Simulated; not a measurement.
# K2Ho2S4, PBE: a self-consistent calculation at fixed positions

Program: an electronic-structure code (development build), plane waves with its own PAW datasets. The cell matches entry 2020013 of the Crystallography Open Database, at 1.007 times its volume per atom.

## Input

Lengths are in Å, energies in eV and positions fractional. Keys for the starting density, mixing and convergence are left out.

```yaml
crystal:
  lattice:
    - [2.00955877, -1.16021974, 14.61923181]
    - [-2.00955877, 1.16021974, 7.3096159]
    - [2.00955877, 3.48065922, 0.0]
  atoms:
    - { symbol: K, position: [0.0, 0.0, 0.0] }
    - { symbol: K, position: [0.5, 0.0, 0.5] }
    - { symbol: Ho, position: [0.0, 0.5, 0.5] }
    - { symbol: Ho, position: [0.5, 0.5, 0.0] }
    - { symbol: S, position: [0.2343, 0.2343, 0.0] }
    - { symbol: S, position: [0.7343, 0.2343, 0.5] }
    - { symbol: S, position: [0.2657, 0.7657, 0.5] }
    - { symbol: S, position: [0.7657, 0.7657, 0.0] }
kpoints:
  mp_grid: { grid: [3, 5, 5], shift: [0.5, 0.0, 0.5] }
magnetization:
  spin_polarized: true
scf:
  occupations: { method: fermi_dirac, width: 0.0601 }
hamiltonian:
  pseudopotentials: { kind: paw }
  xc: pbe
basis:
  ecutwfc: 420
```

## Result

- Free energy: -29336.9207 eV per cell, -3667.1151 eV per atom (its zero depends on the PAW datasets)
- Energy extrapolated to zero smearing: -29336.9203 eV per cell
- Valence electrons: 84
- k-points at the start of the run: 38 (the crystal's symmetry wasn't imposed)
- Spin: collinear
- Total spin moment of the cell: about 0.0 μB

Electrons near each atom are the smooth valence density's integral over a sphere (radii in Å: K 1.40, Ho 1.40, S 1.32). The spheres may overlap, only waves up to 11 Å⁻¹ are summed, and the values aren't ionic charges. The spin moments are the program's own, from other spheres that don't overlap.

| Atom | Electrons | Spin moment, μB |
|---|---|---|
| K 1 | 7.86 | 0.00 |
| K 2 | 7.86 | 0.00 |
| Ho 3 | 18.79 | -3.80 |
| Ho 4 | 18.79 | 3.80 |
| S 5 | 5.39 | -0.01 |
| S 6 | 5.39 | 0.01 |
| S 7 | 5.39 | 0.01 |
| S 8 | 5.39 | -0.01 |

Long-wave Fourier components of the smooth valence density, as its integral over the cell times exp(-iG·r), in electrons:

| h k l | d, Å | Re | Im |
|---|---|---|---|
| 2 1 0 | 7.310 | -28.5 | 0.00 |
| 4 2 0 | 3.655 | 30.1 | 0.00 |
| 1 0 -1 | 3.438 | -16.6 | 0.00 |
| 1 0 1 | 3.438 | -16.6 | 0.00 |
| 0 1 0 | 3.438 | -16.5 | 0.00 |
| 1 1 1 | 3.317 | 27.3 | 0.00 |
| 2 0 0 | 3.317 | 27.3 | 0.00 |
| 1 1 -1 | 3.317 | 27.3 | 0.00 |
| 3 1 -1 | 2.938 | 46.0 | 0.00 |
| 3 1 1 | 2.938 | 46.0 | 0.00 |
| 2 2 0 | 2.938 | 46.0 | 0.00 |
| 3 2 1 | 2.726 | -11.7 | 0.00 |
| 4 1 0 | 2.726 | -11.7 | 0.00 |
| 3 2 -1 | 2.726 | -11.7 | 0.00 |

This state isn't known to be the ground state. An open f shell has many self-consistent states, and a run often ends in a higher one.
